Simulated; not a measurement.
# Dy2P4Cu2, PBE: a self-consistent calculation at fixed positions

Program: an electronic-structure code (development build), plane waves with its own PAW datasets. The cell is a known structure type with other elements put in, then strained and with its atoms displaced. It was generated, and needn't be a real material.

## Input

Lengths are in Å, energies in eV and positions fractional. Keys for the starting density, mixing and convergence are left out.

```yaml
crystal:
  lattice:
    - [3.820748, 0.002855, -0.001269]
    - [0.002855, 3.801481, 0.021899]
    - [-0.003216, 0.05552, 9.690995]
  atoms:
    - { symbol: Dy, position: [0.270274, 0.258994, 0.242518] }
    - { symbol: Dy, position: [0.755051, 0.734604, 0.765484] }
    - { symbol: P, position: [0.751344, 0.235826, 0.014642] }
    - { symbol: P, position: [0.244467, 0.744485, 0.00209] }
    - { symbol: P, position: [0.752507, 0.747862, 0.338214] }
    - { symbol: P, position: [0.240037, 0.253303, 0.667785] }
    - { symbol: Cu, position: [0.745872, 0.269847, 0.495659] }
    - { symbol: Cu, position: [0.232958, 0.755163, 0.497326] }
kpoints:
  mp_grid: { grid: [5, 5, 2], shift: [0.0, 0.0, 0.0] }
magnetization:
  spin_polarized: false
scf:
  occupations: { method: fermi_dirac }
  lower_state_search: "off"
hamiltonian:
  pseudopotentials: { kind: paw }
  xc: pbe
basis:
  ecutwfc: 420
```

## Result

- Free energy: -37482.9878 eV per cell, -4685.3735 eV per atom (its zero depends on the PAW datasets)
- Energy extrapolated to zero smearing: -37482.2684 eV per cell
- Valence electrons: 98
- k-points at the start of the run: 26
- Spin: not polarised

Electrons near each atom are the smooth valence density's integral over a sphere (radii in Å: Dy 1.40, P 1.39, Cu 1.40). The spheres may overlap, only waves up to 11 Å⁻¹ are summed, and the values aren't ionic charges.

| Atom | Electrons |
|---|---|
| Dy 1 | 18.00 |
| Dy 2 | 17.95 |
| P 3 | 4.31 |
| P 4 | 4.32 |
| P 5 | 4.67 |
| P 6 | 4.61 |
| Cu 7 | 18.74 |
| Cu 8 | 18.73 |

Long-wave Fourier components of the smooth valence density, as its integral over the cell times exp(-iG·r), in electrons:

| h k l | d, Å | Re | Im |
|---|---|---|---|
| 0 0 1 | 9.691 | -29.7 | -1.27 |
| 0 0 2 | 4.845 | 5.03 | 2.53 |
| 1 0 0 | 3.821 | 0.22 | 0.19 |
| 0 1 0 | 3.801 | -3.68 | 0.06 |
| 1 0 -1 | 3.555 | 22.1 | -1.81 |
| 1 0 1 | 3.554 | -24.7 | 2.88 |
| 0 1 1 | 3.553 | -22.7 | -0.03 |
| 0 1 -1 | 3.525 | 25.5 | 1.07 |
| 0 0 3 | 3.230 | -27.7 | -2.42 |
| 0 1 2 | 3.008 | -6.05 | 0.23 |
| 1 0 -2 | 3.001 | 9.17 | 0.06 |
| 1 0 2 | 2.999 | -4.37 | 0.42 |
| 0 1 -2 | 2.974 | 7.31 | 0.75 |
| 1 1 0 | 2.697 | 4.45 | 1.20 |

This state isn't known to be the ground state.
